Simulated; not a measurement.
# Fe4F4Sb4, r2SCAN: a self-consistent calculation at fixed positions

Program: an electronic-structure code (development build), plane waves with its own PAW datasets. The cell is a known structure type with other elements put in, at an estimated volume. It was generated, and needn't be a real material.

## Input

Lengths are in Å, energies in eV and positions fractional. Keys for the starting density, mixing and convergence are left out.

```yaml
crystal:
  lattice:
    - [8.14499218, 0.0, 0.0]
    - [0.0, 4.07249609, 0.0]
    - [0.0, 0.0, 6.87004409]
  atoms:
    - { symbol: Fe, position: [0.375, 0.25, 0.5] }
    - { symbol: Fe, position: [0.875, 0.25, 0.5] }
    - { symbol: Fe, position: [0.125, 0.75, 0.5] }
    - { symbol: Fe, position: [0.625, 0.75, 0.5] }
    - { symbol: F, position: [0.125, 0.25, 0.153] }
    - { symbol: F, position: [0.625, 0.25, 0.153] }
    - { symbol: F, position: [0.375, 0.75, 0.847] }
    - { symbol: F, position: [0.875, 0.75, 0.847] }
    - { symbol: Sb, position: [0.125, 0.25, 0.721] }
    - { symbol: Sb, position: [0.625, 0.25, 0.721] }
    - { symbol: Sb, position: [0.375, 0.75, 0.279] }
    - { symbol: Sb, position: [0.875, 0.75, 0.279] }
kpoints:
  mp_grid: { grid: [3, 5, 3], shift: [0.5, 0.5, 0.0] }
magnetization:
  spin_polarized: true
scf:
  occupations: { method: fermi_dirac }
hamiltonian:
  pseudopotentials: { kind: paw }
  xc: r2scan
basis:
  ecutwfc: 500
```

## Result

- Free energy: -47170.5956 eV per cell, -3930.8830 eV per atom (its zero depends on the PAW datasets)
- Energy extrapolated to zero smearing: -47170.4994 eV per cell
- Valence electrons: 152
- k-points at the start of the run: 12
- Spin: collinear
- Total spin moment of the cell: about 8.7 μB

Electrons near each atom are the smooth valence density's integral over a sphere (radii in Å: Fe 1.40, F 0.96, Sb 1.40). The spheres may overlap, only waves up to 11 Å⁻¹ are summed, and the values aren't ionic charges. The spin moments are the program's own, from other spheres that don't overlap.

| Atom | Electrons | Spin moment, μB |
|---|---|---|
| Fe 1 | 15.58 | 2.68 |
| Fe 2 | 15.58 | 2.68 |
| Fe 3 | 15.58 | 2.68 |
| Fe 4 | 15.58 | 2.68 |
| F 5 | 6.60 | -0.07 |
| F 6 | 6.60 | -0.07 |
| F 7 | 6.60 | -0.07 |
| F 8 | 6.60 | -0.07 |
| Sb 9 | 13.09 | -0.18 |
| Sb 10 | 13.09 | -0.18 |
| Sb 11 | 13.09 | -0.18 |
| Sb 12 | 13.09 | -0.18 |

Long-wave Fourier components of the smooth valence density, as its integral over the cell times exp(-iG·r), in electrons:

| h k l | d, Å | Re | Im |
|---|---|---|---|
| 0 0 1 | 6.870 | -53.2 | 0.00 |
| 0 1 1 | 3.503 | 19.4 | 0.00 |
| 0 1 -1 | 3.503 | -19.4 | 0.00 |
| 2 0 1 | 3.503 | 19.4 | 0.00 |
| 2 0 -1 | 3.503 | -19.4 | 0.00 |
| 0 0 2 | 3.435 | 4.64 | 0.00 |
| 2 1 0 | 2.880 | -11.4 | 0.00 |
| 2 -1 0 | 2.880 | 11.4 | 0.00 |
| 2 1 1 | 2.656 | -48.0 | 0.00 |
| 2 1 -1 | 2.656 | -48.0 | 0.00 |
| 2 -1 1 | 2.656 | 48.0 | 0.00 |
| 2 -1 -1 | 2.656 | 48.0 | 0.00 |
| 0 1 2 | 2.626 | -30.8 | 0.00 |
| 0 1 -2 | 2.626 | 30.8 | 0.00 |

This state isn't known to be the ground state.
